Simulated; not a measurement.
# Ce2Pd2Cl6, r2SCAN: a self-consistent calculation at fixed positions

Program: an electronic-structure code (development build), plane waves with its own PAW datasets. The cell is a known structure type with other elements put in, at an estimated volume. It was generated, and needn't be a real material.

## Input

Lengths are in Å, energies in eV and positions fractional. Keys for the starting density, mixing and convergence are left out.

```yaml
crystal:
  lattice:
    - [3.46185383, 5.99610534, 0.0]
    - [-3.46185383, 5.99610534, 0.0]
    - [0.0, 0.0, 5.74681877]
  atoms:
    - { symbol: Ce, position: [0.3333, 0.3334, 0.75], spin: 1.0 }
    - { symbol: Ce, position: [0.6666, 0.6667, 0.25], spin: 1.0 }
    - { symbol: Pd, position: [0.0, 0.0, 0.0], spin: 1.0 }
    - { symbol: Pd, position: [0.0, 0.0, 0.5], spin: 1.0 }
    - { symbol: Cl, position: [0.15432, 0.15432, 0.25] }
    - { symbol: Cl, position: [0.84568, 0.30864, 0.75] }
    - { symbol: Cl, position: [0.69136, 0.15432, 0.25] }
    - { symbol: Cl, position: [0.84568, 0.84568, 0.75] }
    - { symbol: Cl, position: [0.15432, 0.69136, 0.25] }
    - { symbol: Cl, position: [0.30864, 0.84568, 0.75] }
kpoints:
  mp_grid: { grid: [3, 3, 3], shift: [0.0, 0.0, 0.0] }
magnetization:
  spin_polarized: true
scf:
  occupations: { method: fermi_dirac }
hamiltonian:
  pseudopotentials: { kind: paw }
  xc: r2scan
basis:
  ecutwfc: 500
```

## Result

- Free energy: -33661.3954 eV per cell, -3366.1395 eV per atom (its zero depends on the PAW datasets)
- Energy extrapolated to zero smearing: -33661.2482 eV per cell
- Valence electrons: 102
- k-points at the start of the run: 14 (the crystal's symmetry wasn't imposed)
- Spin: collinear
- Total spin moment of the cell: about 3.2 μB

Electrons near each atom are the smooth valence density's integral over a sphere (radii in Å: Ce 1.40, Pd 1.40, Cl 1.28). The spheres may overlap, only waves up to 11 Å⁻¹ are summed, and the values aren't ionic charges. The spin moments are the program's own, from other spheres that don't overlap.

| Atom | Electrons | Spin moment, μB |
|---|---|---|
| Ce 1 | 9.21 | 1.58 |
| Ce 2 | 9.21 | 1.58 |
| Pd 3 | 17.84 | -0.03 |
| Pd 4 | 17.84 | -0.03 |
| Cl 5 | 6.39 | -0.01 |
| Cl 6 | 6.39 | -0.01 |
| Cl 7 | 6.39 | -0.01 |
| Cl 8 | 6.39 | -0.01 |
| Cl 9 | 6.39 | -0.01 |
| Cl 10 | 6.39 | -0.01 |

Long-wave Fourier components of the smooth valence density, as its integral over the cell times exp(-iG·r), in electrons:

| h k l | d, Å | Re | Im |
|---|---|---|---|
| 0 1 0 | 5.996 | 32.2 | 0.00 |
| 1 0 0 | 5.996 | 32.2 | 0.00 |
| 1 1 0 | 5.996 | 32.2 | 0.00 |
| 0 1 1 | 4.149 | 4.72 | 0.00 |
| 0 1 -1 | 4.149 | -4.72 | 0.00 |
| 1 0 1 | 4.149 | 4.72 | 0.00 |
| 1 0 -1 | 4.149 | -4.72 | 0.00 |
| 1 1 1 | 4.149 | -4.72 | 0.00 |
| 1 1 -1 | 4.149 | 4.72 | 0.00 |
| 1 -1 0 | 3.462 | 29.3 | 0.01 |
| 1 2 0 | 3.462 | 29.3 | 0.00 |
| 2 1 0 | 3.462 | 29.3 | 0.00 |
| 0 2 0 | 2.998 | 8.33 | 0.00 |
| 2 0 0 | 2.998 | 8.33 | 0.00 |

This state isn't known to be the ground state. An open f shell has many self-consistent states, and a run often ends in a higher one.
